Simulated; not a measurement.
# LaAlO3, r2SCAN with spin-orbit coupling: a self-consistent calculation at fixed positions

Program: an electronic-structure code (development build), plane waves with its own PAW datasets. The cell matches entry 2206576 of the Crystallography Open Database, at 0.979 times its volume per atom.

## Input

Lengths are in Å, energies in eV and positions fractional. Keys for the starting density, mixing and convergence are left out.

```yaml
crystal:
  lattice:
    - [3.764116, 0.0, 0.0]
    - [0.0, 3.764116, 0.0]
    - [0.0, 0.0, 3.764116]
  atoms:
    - { symbol: La, position: [0.0, 0.0, 0.0] }
    - { symbol: Al, position: [0.5, 0.5, 0.5] }
    - { symbol: O, position: [0.0, 0.5, 0.5] }
    - { symbol: O, position: [0.5, 0.0, 0.5] }
    - { symbol: O, position: [0.5, 0.5, 0.0] }
kpoints:
  mp_grid: { grid: [5, 5, 5], shift: [0.5, 0.5, 0.5] }
magnetization:
  noncollinear: true
  spin_orbit: true
scf:
  occupations: { method: gaussian, width: 0.0142 }
hamiltonian:
  pseudopotentials: { kind: paw_fr }
  xc: r2scan
basis:
  ecutwfc: 500
```

## Result

- Free energy: -8506.8491 eV per cell, -1701.3698 eV per atom (its zero depends on the PAW datasets)
- Energy extrapolated to zero smearing: -8506.8491 eV per cell
- Valence electrons: 32
- k-points at the start of the run: 10
- Spin: spinor wavefunctions, with every site's spin moment under 0.01 μB

Electrons near each atom are the smooth valence density's integral over a sphere (radii in Å: La 1.40, Al 1.40, O 0.95). The spheres may overlap, only waves up to 11 Å⁻¹ are summed, and the values aren't ionic charges.

| Atom | Electrons |
|---|---|
| La 1 | 8.16 |
| Al 2 | 4.20 |
| O 3 | 5.86 |
| O 4 | 5.86 |
| O 5 | 5.86 |

Long-wave Fourier components of the smooth valence density, as its integral over the cell times exp(-iG·r), in electrons:

| h k l | d, Å | Re | Im |
|---|---|---|---|
| 0 0 1 | 3.764 | -0.54 | 0.00 |
| 0 1 0 | 3.764 | -0.54 | 0.00 |
| 1 0 0 | 3.764 | -0.54 | 0.00 |
| 0 1 1 | 2.662 | -0.77 | 0.00 |
| 0 1 -1 | 2.662 | -0.77 | 0.00 |
| 1 0 1 | 2.662 | -0.77 | 0.00 |
| 1 0 -1 | 2.662 | -0.77 | 0.00 |
| 1 1 0 | 2.662 | -0.77 | 0.00 |
| 1 -1 0 | 2.662 | -0.77 | 0.00 |
| 1 1 1 | 2.173 | 12.3 | 0.00 |
| 1 1 -1 | 2.173 | 12.3 | 0.00 |
| 1 -1 1 | 2.173 | 12.3 | 0.00 |
| 1 -1 -1 | 2.173 | 12.3 | 0.00 |
| 0 0 2 | 1.882 | 9.38 | 0.00 |

This state isn't known to be the ground state.
